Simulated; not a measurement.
# Cs2Y8Au2, a composed functional: a self-consistent calculation at fixed positions

Program: an electronic-structure code (development build), plane waves with its own PAW datasets. The cell is a known structure type with other elements put in, at an estimated volume. It was generated, and needn't be a real material.

## Input

Lengths are in Å, energies in eV and positions fractional. Keys for the starting density, mixing and convergence are left out.

```yaml
crystal:
  lattice:
    - [0.0, 7.534782, 0.0]
    - [7.534782, 0.0, 0.0]
    - [3.767391, 3.767391, -7.036877]
  atoms:
    - { symbol: Cs, position: [0.25, 0.25, 0.5] }
    - { symbol: Cs, position: [0.75, 0.75, 0.5] }
    - { symbol: "Y", position: [0.5478, 0.0478, 0.2392] }
    - { symbol: "Y", position: [0.0478, 0.213, 0.2392] }
    - { symbol: "Y", position: [0.213, 0.713, 0.2392] }
    - { symbol: "Y", position: [0.713, 0.5478, 0.2392] }
    - { symbol: "Y", position: [0.9522, 0.787, 0.7608] }
    - { symbol: "Y", position: [0.4522, 0.9522, 0.7608] }
    - { symbol: "Y", position: [0.287, 0.4522, 0.7608] }
    - { symbol: "Y", position: [0.787, 0.287, 0.7608] }
    - { symbol: Au, position: [0.5, 0.0, 0.0] }
    - { symbol: Au, position: [0.0, 0.5, 0.0] }
kpoints:
  mp_grid: { grid: [3, 3, 3], shift: [0.0, 0.0, 0.5] }
magnetization:
  spin_polarized: false
scf:
  occupations: { method: fermi_dirac, width: 0.0182 }
  lower_state_search: "off"
hamiltonian:
  pseudopotentials: { kind: paw }
  xc: { exchange: rpbe, correlation: lda }
basis:
  ecutwfc: 420
```

## Result

- Free energy: -69181.6458 eV per cell, -5765.1372 eV per atom (its zero depends on the PAW datasets)
- Energy extrapolated to zero smearing: -69181.6360 eV per cell
- Valence electrons: 144
- k-points at the start of the run: 6
- Spin: not polarised

Electrons near each atom are the smooth valence density's integral over a sphere (radii in Å: Cs 1.40, Y 1.40, Au 1.40). The spheres may overlap, only waves up to 11 Å⁻¹ are summed, and the values aren't ionic charges.

| Atom | Electrons |
|---|---|
| Cs 1 | 6.84 |
| Cs 2 | 6.84 |
| Y 3 | 9.03 |
| Y 4 | 9.03 |
| Y 5 | 9.03 |
| Y 6 | 9.03 |
| Y 7 | 9.03 |
| Y 8 | 9.03 |
| Y 9 | 9.03 |
| Y 10 | 9.03 |
| Au 11 | 18.45 |
| Au 12 | 18.45 |

Long-wave Fourier components of the smooth valence density, as its integral over the cell times exp(-iG·r), in electrons:

| h k l | d, Å | Re | Im |
|---|---|---|---|
| 0 0 1 | 7.037 | 25.3 | 0.00 |
| 1 1 1 | 5.328 | -36.8 | 0.00 |
| 1 -1 0 | 5.328 | -36.8 | 0.00 |
| 1 1 0 | 4.248 | -40.2 | 0.00 |
| 1 1 2 | 4.248 | -40.2 | 0.00 |
| 1 -1 1 | 4.248 | -40.2 | 0.00 |
| 1 -1 -1 | 4.248 | -40.2 | 0.00 |
| 0 2 1 | 3.767 | 9.78 | 0.00 |
| 2 0 1 | 3.767 | 9.78 | 0.00 |
| 0 0 2 | 3.518 | -14.0 | 0.00 |
| 0 2 0 | 3.321 | 17.1 | 0.00 |
| 0 2 2 | 3.321 | 17.1 | 0.00 |
| 2 0 0 | 3.321 | 17.1 | 0.00 |
| 2 0 2 | 3.321 | 17.1 | 0.00 |

This state isn't known to be the ground state.
